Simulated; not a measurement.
# Au4Cs4Cl12, PBEsol: a self-consistent calculation at fixed positions

Program: an electronic-structure code (development build), plane waves with its own PAW datasets. The cell is strained, with displaced atoms. It was generated, and needn't be a real material.

## Input

Lengths are in Å, energies in eV and positions fractional. Keys for the starting density, mixing and convergence are left out.

```yaml
crystal:
  lattice:
    - [-3.645606, 3.657298, 5.44932]
    - [7.57806, 0.127254, 0.109969]
    - [3.900113, 11.169094, -5.409832]
  atoms:
    - { symbol: Au, position: [0.002155, 0.994903, 0.002336] }
    - { symbol: Au, position: [0.49748, 0.997752, 0.501596] }
    - { symbol: Au, position: [0.244322, 0.501777, 0.249912] }
    - { symbol: Au, position: [0.753105, 0.501194, 0.750523] }
    - { symbol: Cs, position: [0.127751, 0.250056, 0.626197] }
    - { symbol: Cs, position: [0.624093, 0.259491, 0.1236] }
    - { symbol: Cs, position: [0.376669, 0.758228, 0.875122] }
    - { symbol: Cs, position: [0.877167, 0.754128, 0.375194] }
    - { symbol: Cl, position: [0.434274, 0.286624, 0.858454] }
    - { symbol: Cl, position: [0.935512, 0.288459, 0.356243] }
    - { symbol: Cl, position: [0.072761, 0.718705, 0.644086] }
    - { symbol: Cl, position: [0.56721, 0.712051, 0.141899] }
    - { symbol: Cl, position: [0.115484, 0.226938, 0.116635] }
    - { symbol: Cl, position: [0.617365, 0.235089, 0.609743] }
    - { symbol: Cl, position: [0.11639, 0.771101, 0.113913] }
    - { symbol: Cl, position: [0.611587, 0.771291, 0.611899] }
    - { symbol: Cl, position: [0.386729, 0.769178, 0.386543] }
    - { symbol: Cl, position: [0.889273, 0.776309, 0.888383] }
    - { symbol: Cl, position: [0.389281, 0.231251, 0.385843] }
    - { symbol: Cl, position: [0.888909, 0.223366, 0.887274] }
kpoints:
  mp_grid: { grid: [3, 3, 2], shift: [0.0, 0.5, 0.5] }
magnetization:
  spin_polarized: false
scf:
  occupations: { method: fermi_dirac }
  lower_state_search: "off"
hamiltonian:
  pseudopotentials: { kind: paw }
  xc: pbesol
basis:
  ecutwfc: 420
```

## Result

- Free energy: -87122.0262 eV per cell, -4356.1013 eV per atom (its zero depends on the PAW datasets)
- Energy extrapolated to zero smearing: -87122.0169 eV per cell
- Valence electrons: 196
- k-points at the start of the run: 9
- Spin: not polarised

Electrons near each atom are the smooth valence density's integral over a sphere (radii in Å: Au 1.40, Cs 1.40, Cl 1.28). The spheres may overlap, only waves up to 11 Å⁻¹ are summed, and the values aren't ionic charges.

| Atom | Electrons |
|---|---|
| Au 1 | 17.81 |
| Au 2 | 17.79 |
| Au 3 | 17.79 |
| Au 4 | 17.76 |
| Cs 5 | 6.67 |
| Cs 6 | 6.67 |
| Cs 7 | 6.67 |
| Cs 8 | 6.67 |
| Cl 9 | 6.20 |
| Cl 10 | 6.24 |
| Cl 11 | 6.21 |
| Cl 12 | 6.20 |
| Cl 13 | 6.13 |
| Cl 14 | 6.14 |
| Cl 15 | 6.20 |
| Cl 16 | 6.19 |
| Cl 17 | 6.13 |
| Cl 18 | 6.16 |
| Cl 19 | 6.17 |
| Cl 20 | 6.18 |

Long-wave Fourier components of the smooth valence density, as the integral over the cell of the density times exp(-iG·r), in electrons:

| h k l | d, Å | Re | Im |
|---|---|---|---|
| 0 0 1 | 12.260 | 0.15 | -0.38 |
| 0 1 1 | 6.582 | 0.19 | 1.03 |
| 1 0 0 | 6.577 | 0.73 | -0.99 |
| 1 -1 0 | 6.326 | -0.36 | -1.16 |
| 0 1 0 | 6.321 | 1.03 | 1.10 |
| 1 0 1 | 6.156 | 0.96 | -0.57 |
| 1 -1 -1 | 6.152 | 0.72 | -0.94 |
| 0 0 2 | 6.130 | 1.77 | -0.70 |
| 1 0 -1 | 5.493 | 65.1 | 0.71 |
| 0 1 2 | 5.388 | 63.4 | 0.68 |
| 1 -1 1 | 5.209 | 62.9 | -1.16 |
| 0 1 -1 | 4.982 | 0.32 | -0.29 |
| 1 -1 -2 | 4.929 | 1.10 | -0.62 |
| 1 0 2 | 4.824 | -1.88 | 0.32 |

This state isn't known to be the ground state.
